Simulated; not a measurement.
# Si4Ta4Ir4, PBE: a self-consistent calculation at fixed positions

Program: an electronic-structure code (development build), plane waves with its own PAW datasets. The cell is strained, with displaced atoms. It was generated, and needn't be a real material.

## Input

Lengths are in Å, energies in eV and positions fractional. Keys for the starting density, mixing and convergence are left out.

```yaml
crystal:
  lattice:
    - [6.444062, -0.010318, 0.000416]
    - [-0.006123, 3.818461, 0.006971]
    - [0.000474, 0.013379, 7.345207]
  atoms:
    - { symbol: Si, position: [0.762253, 0.242069, 0.414646] }
    - { symbol: Si, position: [0.753367, 0.794035, 0.904268] }
    - { symbol: Si, position: [0.22199, 0.182668, 0.119298] }
    - { symbol: Si, position: [0.238068, 0.754028, 0.628336] }
    - { symbol: Ta, position: [0.94674, 0.268307, 0.651991] }
    - { symbol: Ta, position: [0.508617, 0.748339, 0.16859] }
    - { symbol: Ta, position: [0.482983, 0.179197, 0.807791] }
    - { symbol: Ta, position: [0.017525, 0.704095, 0.338058] }
    - { symbol: Ir, position: [0.373541, 0.221542, 0.444676] }
    - { symbol: Ir, position: [0.141568, 0.723186, 0.933045] }
    - { symbol: Ir, position: [0.868795, 0.222141, 0.06241] }
    - { symbol: Ir, position: [0.643785, 0.655391, 0.564121] }
kpoints:
  mp_grid: { grid: [3, 5, 3], shift: [0.5, 0.5, 0.5] }
magnetization:
  spin_polarized: false
scf:
  occupations: { method: fermi_dirac }
  lower_state_search: "off"
hamiltonian:
  pseudopotentials: { kind: paw }
  xc: pbe
basis:
  ecutwfc: 420
```

## Result

- Free energy: -90017.4444 eV per cell, -7501.4537 eV per atom (its zero depends on the PAW datasets)
- Energy extrapolated to zero smearing: -90017.3705 eV per cell
- Valence electrons: 136
- k-points at the start of the run: 23
- Spin: not polarised

Electrons near each atom are the smooth valence density's integral over a sphere (radii in Å: Si 1.40, Ta 1.40, Ir 1.40). The spheres may overlap, only waves up to 11 Å⁻¹ are summed, and the values aren't ionic charges.

| Atom | Electrons |
|---|---|
| Si 1 | 5.02 |
| Si 2 | 4.44 |
| Si 3 | 4.26 |
| Si 4 | 4.16 |
| Ta 5 | 11.59 |
| Ta 6 | 11.13 |
| Ta 7 | 11.26 |
| Ta 8 | 11.27 |
| Ir 9 | 16.28 |
| Ir 10 | 16.37 |
| Ir 11 | 16.42 |
| Ir 12 | 16.61 |

Long-wave Fourier components of the smooth valence density, as the integral over the cell of the density times exp(-iG·r), in electrons:

| h k l | d, Å | Re | Im |
|---|---|---|---|
| 0 0 1 | 7.345 | -3.30 | 1.84 |
| 1 0 0 | 6.444 | 0.34 | 2.33 |
| 1 0 1 | 4.844 | 13.2 | -4.31 |
| 1 0 -1 | 4.844 | 16.1 | -1.11 |
| 0 1 0 | 3.818 | -2.92 | -1.34 |
| 0 0 2 | 3.673 | 18.7 | -2.72 |
| 0 1 1 | 3.393 | 13.0 | 3.37 |
| 0 1 -1 | 3.383 | 2.13 | 4.66 |
| 1 -1 0 | 3.290 | -7.11 | -4.46 |
| 1 1 0 | 3.280 | 0.51 | -3.40 |
| 2 0 0 | 3.222 | 15.5 | 3.78 |
| 1 0 2 | 3.191 | 24.2 | 2.02 |
| 1 0 -2 | 3.191 | -18.2 | 0.09 |
| 1 -1 -1 | 3.006 | -25.5 | 13.0 |

This state isn't known to be the ground state.
